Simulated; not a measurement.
# BaAu2Li2Ge2, r2SCAN: a self-consistent calculation at fixed positions

Program: an electronic-structure code (development build), plane waves with its own PAW datasets. The cell is a known structure type with other elements put in, at an estimated volume. It was generated, and needn't be a real material.

## Input

Lengths are in Å, energies in eV and positions fractional. Keys for the starting density, mixing and convergence are left out.

```yaml
crystal:
  lattice:
    - [4.720533, 0.0, 0.0]
    - [-2.360267, 4.088103, 0.0]
    - [0.0, -2.725398, 8.928058]
  atoms:
    - { symbol: Ba, position: [0.0, 0.0, 0.0] }
    - { symbol: Au, position: [0.86435, 0.7287, 0.59305] }
    - { symbol: Au, position: [0.13565, 0.2713, 0.40695] }
    - { symbol: Li, position: [0.4296, 0.8592, 0.2888] }
    - { symbol: Li, position: [0.5704, 0.1408, 0.7112] }
    - { symbol: Ge, position: [0.75706, 0.51412, 0.27118] }
    - { symbol: Ge, position: [0.24294, 0.48588, 0.72882] }
kpoints:
  mp_grid: { grid: [5, 5, 2], shift: [0.0, 0.5, 0.5] }
magnetization:
  spin_polarized: false
scf:
  occupations: { method: cold, width: 0.1281 }
  lower_state_search: "off"
hamiltonian:
  pseudopotentials: { kind: paw }
  xc: r2scan
basis:
  ecutwfc: 500
```

## Result

- Free energy: -41309.5545 eV per cell, -5901.3649 eV per atom (its zero depends on the PAW datasets)
- Energy extrapolated to zero smearing: -41309.5514 eV per cell
- Valence electrons: 82
- k-points at the start of the run: 15
- Spin: not polarised

Electrons near each atom are the smooth valence density's integral over a sphere (radii in Å: Ba 1.40, Au 1.40, Li 1.40, Ge 1.40). The spheres may overlap, only waves up to 11 Å⁻¹ are summed, and the values aren't ionic charges.

| Atom | Electrons |
|---|---|
| Ba 1 | 7.37 |
| Au 2 | 17.71 |
| Au 3 | 17.71 |
| Li 4 | 2.64 |
| Li 5 | 2.64 |
| Ge 6 | 12.71 |
| Ge 7 | 12.71 |

Long-wave Fourier components of the smooth valence density, as its integral over the cell times exp(-iG·r), in electrons:

| h k l | d, Å | Re | Im |
|---|---|---|---|
| 0 0 1 | 8.928 | -26.2 | 0.00 |
| 0 0 2 | 4.464 | -8.89 | 0.00 |
| 0 1 -1 | 4.041 | 21.4 | 0.00 |
| 1 -1 0 | 4.041 | 21.4 | 0.00 |
| 1 0 0 | 4.041 | 21.4 | 0.00 |
| 0 1 0 | 3.910 | -18.1 | 0.00 |
| 1 0 -1 | 3.910 | -18.1 | 0.00 |
| 1 -1 1 | 3.910 | -18.1 | 0.00 |
| 0 1 -2 | 3.489 | -1.26 | 0.00 |
| 1 0 1 | 3.489 | -1.24 | 0.00 |
| 1 -1 -1 | 3.489 | -1.24 | 0.00 |
| 0 1 1 | 3.250 | -0.58 | 0.00 |
| 1 0 -2 | 3.250 | -0.57 | 0.00 |
| 1 -1 2 | 3.250 | -0.57 | 0.00 |

This state isn't known to be the ground state.
